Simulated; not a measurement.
# I2Zn2O8H2, PBE: a self-consistent calculation at fixed positions

Program: an electronic-structure code (development build), plane waves with its own PAW datasets. The cell matches entry 7019641 of the Crystallography Open Database, at 0.994 times its volume per atom.

## Input

Lengths are in Å, energies in eV and positions fractional. Keys for the starting density, mixing and convergence are left out.

```yaml
crystal:
  lattice:
    - [4.667594, 0.0, 0.0]
    - [2.333797, -5.608658, 0.0]
    - [0.002096, 0.0, -6.318473]
  atoms:
    - { symbol: I, position: [0.77094, 0.38992, 0.6449] }
    - { symbol: I, position: [0.16086, 0.61008, 0.1449] }
    - { symbol: Zn, position: [0.4641, 0.0024, 0.8962] }
    - { symbol: Zn, position: [0.4665, 0.9976, 0.3962] }
    - { symbol: O, position: [0.7014, 0.1132, 0.6455] }
    - { symbol: O, position: [0.8146, 0.8868, 0.1455] }
    - { symbol: O, position: [0.0416, 0.3128, 0.4301] }
    - { symbol: O, position: [0.3544, 0.6872, 0.9301] }
    - { symbol: O, position: [0.5753, 0.3174, 0.4285] }
    - { symbol: O, position: [0.8927, 0.6826, 0.9285] }
    - { symbol: O, position: [0.2081, 0.1758, 0.1468] }
    - { symbol: O, position: [0.3839, 0.8242, 0.6468] }
    - { symbol: H, position: [0.035, 0.33, 0.14] }
    - { symbol: H, position: [0.365, 0.67, 0.64] }
kpoints:
  mp_grid: { grid: [4, 3, 3], shift: [0.5, 0.5, 0.0] }
magnetization:
  spin_polarized: false
scf:
  occupations: { method: fermi_dirac }
  lower_state_search: "off"
hamiltonian:
  pseudopotentials: { kind: paw }
  xc: pbe
basis:
  ecutwfc: 420
```

## Result

- Free energy: -26210.7783 eV per cell, -1872.1985 eV per atom (its zero depends on the PAW datasets)
- Energy extrapolated to zero smearing: -26210.7135 eV per cell
- Valence electrons: 108
- k-points at the start of the run: 18
- Spin: not polarised

Electrons near each atom are the smooth valence density's integral over a sphere (radii in Å: I 1.40, Zn 1.40, O 0.95, H 0.66). The spheres may overlap, only waves up to 11 Å⁻¹ are summed, and the values aren't ionic charges.

| Atom | Electrons |
|---|---|
| I 1 | 16.26 |
| I 2 | 16.26 |
| Zn 3 | 11.42 |
| Zn 4 | 11.42 |
| O 5 | 5.76 |
| O 6 | 5.76 |
| O 7 | 5.80 |
| O 8 | 5.80 |
| O 9 | 5.80 |
| O 10 | 5.80 |
| O 11 | 5.84 |
| O 12 | 5.83 |
| H 13 | 1.07 |
| H 14 | 1.07 |

Long-wave Fourier components of the smooth valence density, as its integral over the cell times exp(-iG·r), in electrons:

| h k l | d, Å | Re | Im |
|---|---|---|---|
| 0 1 0 | 5.609 | 3.23 | 0.00 |
| 1 0 0 | 4.309 | -11.2 | -1.72 |
| 1 1 0 | 4.309 | -11.2 | -1.72 |
| 0 1 1 | 4.194 | 1.32 | 24.4 |
| 0 1 -1 | 4.194 | -1.32 | 24.4 |
| 1 0 1 | 3.561 | -7.70 | -25.7 |
| 1 1 1 | 3.561 | 7.70 | 25.7 |
| 1 0 -1 | 3.560 | 25.4 | -4.48 |
| 1 1 -1 | 3.560 | -25.4 | 4.48 |
| 0 0 2 | 3.159 | 5.93 | -7.85 |
| 1 2 0 | 2.918 | -34.0 | -1.62 |
| 1 -1 0 | 2.918 | -34.0 | -1.62 |
| 0 2 0 | 2.804 | 3.83 | 0.00 |
| 0 1 2 | 2.753 | 0.96 | 14.5 |

This state isn't known to be the ground state.
